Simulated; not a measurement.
# Fe2Nb2O8, a composed functional: a self-consistent calculation at fixed positions

Program: an electronic-structure code (development build), plane waves with its own PAW datasets. The cell is strained, with displaced atoms. It was generated, and needn't be a real material.

## Input

Lengths are in Å, energies in eV and positions fractional. Keys for the starting density, mixing and convergence are left out.

```yaml
crystal:
  lattice:
    - [-0.018953, 3.807924, 0.017632]
    - [6.354698, -1.934891, -0.138895]
    - [2.18034, -0.03926, -6.552569]
  atoms:
    - { symbol: Fe, position: [0.205678, 0.39316, 0.196412] }
    - { symbol: Fe, position: [0.795678, 0.60569, 0.799399] }
    - { symbol: Nb, position: [0.116422, 0.208976, 0.769722] }
    - { symbol: Nb, position: [0.893746, 0.794224, 0.234248] }
    - { symbol: O, position: [0.262084, 0.521526, 0.856713] }
    - { symbol: O, position: [0.728437, 0.47705, 0.149435] }
    - { symbol: O, position: [0.362415, 0.709657, 0.21235] }
    - { symbol: O, position: [0.638441, 0.281498, 0.807297] }
    - { symbol: O, position: [0.052319, 0.121706, 0.1314] }
    - { symbol: O, position: [0.956013, 0.890018, 0.866846] }
    - { symbol: O, position: [0.132245, 0.282312, 0.484681] }
    - { symbol: O, position: [0.868072, 0.737545, 0.502751] }
kpoints:
  mp_grid: { grid: [5, 3, 3], shift: [0.0, 0.0, 0.5] }
magnetization:
  spin_polarized: false
scf:
  occupations: { method: fermi_dirac, width: 0.0655 }
  lower_state_search: "off"
hamiltonian:
  pseudopotentials: { kind: paw }
  xc: { exchange: { b88: 0.57, rpbe: 0.43 }, correlation: vwn5 }
basis:
  ecutwfc: 420
```

## Result

- Free energy: -22868.2124 eV per cell, -1905.6844 eV per atom (its zero depends on the PAW datasets)
- Energy extrapolated to zero smearing: -22868.1284 eV per cell
- Valence electrons: 106
- k-points at the start of the run: 23
- Spin: not polarised

Electrons near each atom are the smooth valence density's integral over a sphere (radii in Å: Fe 1.40, Nb 1.40, O 0.95). The spheres may overlap, only waves up to 11 Å⁻¹ are summed, and the values aren't ionic charges.

| Atom | Electrons |
|---|---|
| Fe 1 | 16.23 |
| Fe 2 | 15.97 |
| Nb 3 | 11.90 |
| Nb 4 | 12.05 |
| O 5 | 5.67 |
| O 6 | 5.66 |
| O 7 | 5.81 |
| O 8 | 5.81 |
| O 9 | 5.74 |
| O 10 | 5.74 |
| O 11 | 5.73 |
| O 12 | 5.79 |

Long-wave Fourier components of the smooth valence density, as its integral over the cell times exp(-iG·r), in electrons:

| h k l | d, Å | Re | Im |
|---|---|---|---|
| 0 0 1 | 6.506 | 18.2 | -0.66 |
| 0 1 0 | 5.979 | -23.8 | -0.47 |
| 0 1 1 | 5.394 | -0.88 | -1.06 |
| 0 1 -1 | 3.812 | -9.63 | -1.74 |
| 1 -1 0 | 3.635 | 31.4 | 0.30 |
| 1 0 0 | 3.622 | 27.6 | -0.69 |
| 0 1 2 | 3.371 | 6.30 | -0.35 |
| 1 -1 -1 | 3.334 | -13.7 | 0.20 |
| 1 0 1 | 3.297 | -13.6 | -0.34 |
| 0 0 2 | 3.253 | -34.4 | 1.67 |
| 0 2 1 | 3.146 | 32.7 | -0.09 |
| 1 0 -1 | 3.046 | 14.5 | -0.36 |
| 1 -1 1 | 3.034 | 17.3 | -0.61 |
| 0 2 0 | 2.990 | -13.2 | 0.86 |

This state isn't known to be the ground state.
